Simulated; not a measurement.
# MoNaS2, a composed functional: a self-consistent calculation at fixed positions

Program: an electronic-structure code (development build), plane waves with its own PAW datasets. The cell is a known structure type with other elements put in, then strained and with its atoms displaced. It was generated, and needn't be a real material.

## Input

Lengths are in Å, energies in eV and positions fractional. Keys for the starting density, mixing and convergence are left out.

```yaml
crystal:
  lattice:
    - [3.69162, -0.007715, -0.015647]
    - [-1.852491, 3.223679, 0.009256]
    - [-1.874201, 1.079898, 6.205809]
  atoms:
    - { symbol: Mo, position: [0.53578, 0.534116, 0.515265], spin: 2.0 }
    - { symbol: Na, position: [0.973276, 0.995223, 0.959949], spin: 0.0 }
    - { symbol: S, position: [0.313901, 0.783133, 0.75597], spin: 0.0 }
    - { symbol: S, position: [0.759552, 0.262115, 0.260232], spin: 0.0 }
kpoints:
  mp_grid: { grid: [3, 3, 2], shift: [0, 0, 0] }
magnetization:
  spin_polarized: true
scf:
  occupations: { method: fermi_dirac, width: 0.0156 }
hamiltonian:
  pseudopotentials: { kind: paw }
  xc: { preset: r2scan0, exx: 0.123 }
basis:
  ecutwfc: 500
```

## Result

The hybrid ran on the mesh above. Its free energy and density were then corrected to a 6×6×3 mesh, by adding the change that an r2SCAN run showed between the two meshes.

- Free energy: -8270.0376 eV per cell, -2067.5094 eV per atom (its zero depends on the PAW datasets)
- Valence electrons: 35
- k-points at the start of the run: 10
- Spin: collinear
- Total spin moment of the cell: about 3.0 μB

Electrons near each atom are the smooth valence density's integral over a sphere (radii in Å: Mo 1.40, Na 1.40, S 1.32). The spheres may overlap, only waves up to 11 Å⁻¹ are summed, and the values aren't ionic charges. The spin moments are the program's own, from other spheres that don't overlap.

| Atom | Electrons | Spin moment, μB |
|---|---|---|
| Mo 1 | 12.26 | 2.21 |
| Na 2 | 8.61 | 0.00 |
| S 3 | 5.52 | 0.01 |
| S 4 | 5.37 | 0.00 |

Long-wave Fourier components of the smooth valence density, as its integral over the cell times exp(-iG·r), in electrons:

| h k l | d, Å | Re | Im |
|---|---|---|---|
| 0 0 1 | 6.197 | -4.03 | 3.15 |
| 0 1 0 | 3.172 | -0.69 | 1.90 |
| 1 -1 -1 | 3.166 | -0.57 | -1.46 |
| 1 0 0 | 3.147 | -2.10 | 3.13 |
| 0 0 2 | 3.099 | 8.08 | 2.33 |
| 0 1 1 | 3.043 | 8.45 | 0.55 |
| 1 0 -1 | 3.030 | 9.08 | -0.59 |
| 1 -1 0 | 3.026 | 8.96 | 1.34 |
| 1 -1 -2 | 2.650 | 16.5 | -0.98 |
| 0 1 -1 | 2.646 | 16.8 | -2.54 |
| 1 0 1 | 2.626 | 15.8 | -0.67 |
| 0 1 2 | 2.435 | -0.43 | 5.48 |
| 1 0 -2 | 2.432 | 0.40 | -1.86 |
| 1 -1 1 | 2.420 | -0.64 | 2.94 |

This state isn't known to be the ground state.
